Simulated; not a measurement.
# Ba2CuBrO2, HSE06: a self-consistent calculation at fixed positions

Program: an electronic-structure code (development build), plane waves with its own PAW datasets. The cell is strained, with displaced atoms. It was generated, and needn't be a real material.

## Input

Lengths are in Å, energies in eV and positions fractional. Keys for the starting density, mixing and convergence are left out.

```yaml
crystal:
  lattice:
    - [3.98636, 0.036626, 0.095483]
    - [-1.961461, 3.863765, -0.096253]
    - [-1.763903, 1.147408, 9.587216]
  atoms:
    - { symbol: Ba, position: [0.742997, 0.255432, 0.24139] }
    - { symbol: Ba, position: [0.240828, 0.730513, 0.760464] }
    - { symbol: Cu, position: [0.50224, 0.506874, 0.498558], spin: 1.0 }
    - { symbol: Br, position: [0.999774, 0.999331, 0.003095] }
    - { symbol: O, position: [0.436846, 0.558204, 0.314992] }
    - { symbol: O, position: [0.561468, 0.447459, 0.681871] }
kpoints:
  mp_grid: { grid: [3, 3, 1], shift: [0, 0, 0] }
magnetization:
  spin_polarized: true
scf:
  occupations: { method: gaussian, width: 0.0212 }
hamiltonian:
  pseudopotentials: { kind: paw }
  xc: hse06
basis:
  ecutwfc: 420
```

## Result

The hybrid ran on the mesh above. Its free energy and density were then corrected to a 5×5×2 mesh, by adding the change that a PBE run showed between the two meshes.

- Free energy: -22459.7870 eV per cell, -3743.2978 eV per atom (its zero depends on the PAW datasets)
- Valence electrons: 58
- k-points at the start of the run: 5
- Spin: collinear, with every site's spin moment under 0.01 μB

Electrons near each atom are the smooth valence density's integral over a sphere (radii in Å: Ba 1.40, Cu 1.40, Br 1.40, O 0.95). The spheres may overlap, only waves up to 11 Å⁻¹ are summed, and the values aren't ionic charges.

| Atom | Electrons |
|---|---|
| Ba 1 | 7.43 |
| Ba 2 | 7.43 |
| Cu 3 | 19.40 |
| Br 4 | 6.18 |
| O 5 | 5.74 |
| O 6 | 5.74 |

Long-wave Fourier components of the smooth valence density, as its integral over the cell times exp(-iG·r), in electrons:

| h k l | d, Å | Re | Im |
|---|---|---|---|
| 0 0 1 | 9.641 | -15.7 | -0.35 |
| 0 0 2 | 4.820 | 2.00 | 0.10 |
| 0 1 0 | 3.860 | -22.4 | 0.85 |
| 0 1 1 | 3.723 | 17.4 | -1.02 |
| 1 0 0 | 3.556 | -21.1 | 0.18 |
| 1 -1 -1 | 3.470 | -20.9 | -0.37 |
| 1 -1 0 | 3.461 | 17.7 | 0.55 |
| 0 1 -1 | 3.458 | 28.4 | -0.31 |
| 1 0 -1 | 3.442 | 17.6 | -0.80 |
| 1 0 1 | 3.240 | 26.5 | 0.22 |
| 0 0 3 | 3.214 | -4.04 | -0.30 |
| 0 1 2 | 3.184 | -8.42 | 0.26 |
| 1 -1 -2 | 3.099 | 25.2 | 0.41 |
| 1 -1 1 | 3.079 | -9.61 | -0.53 |

This state isn't known to be the ground state.
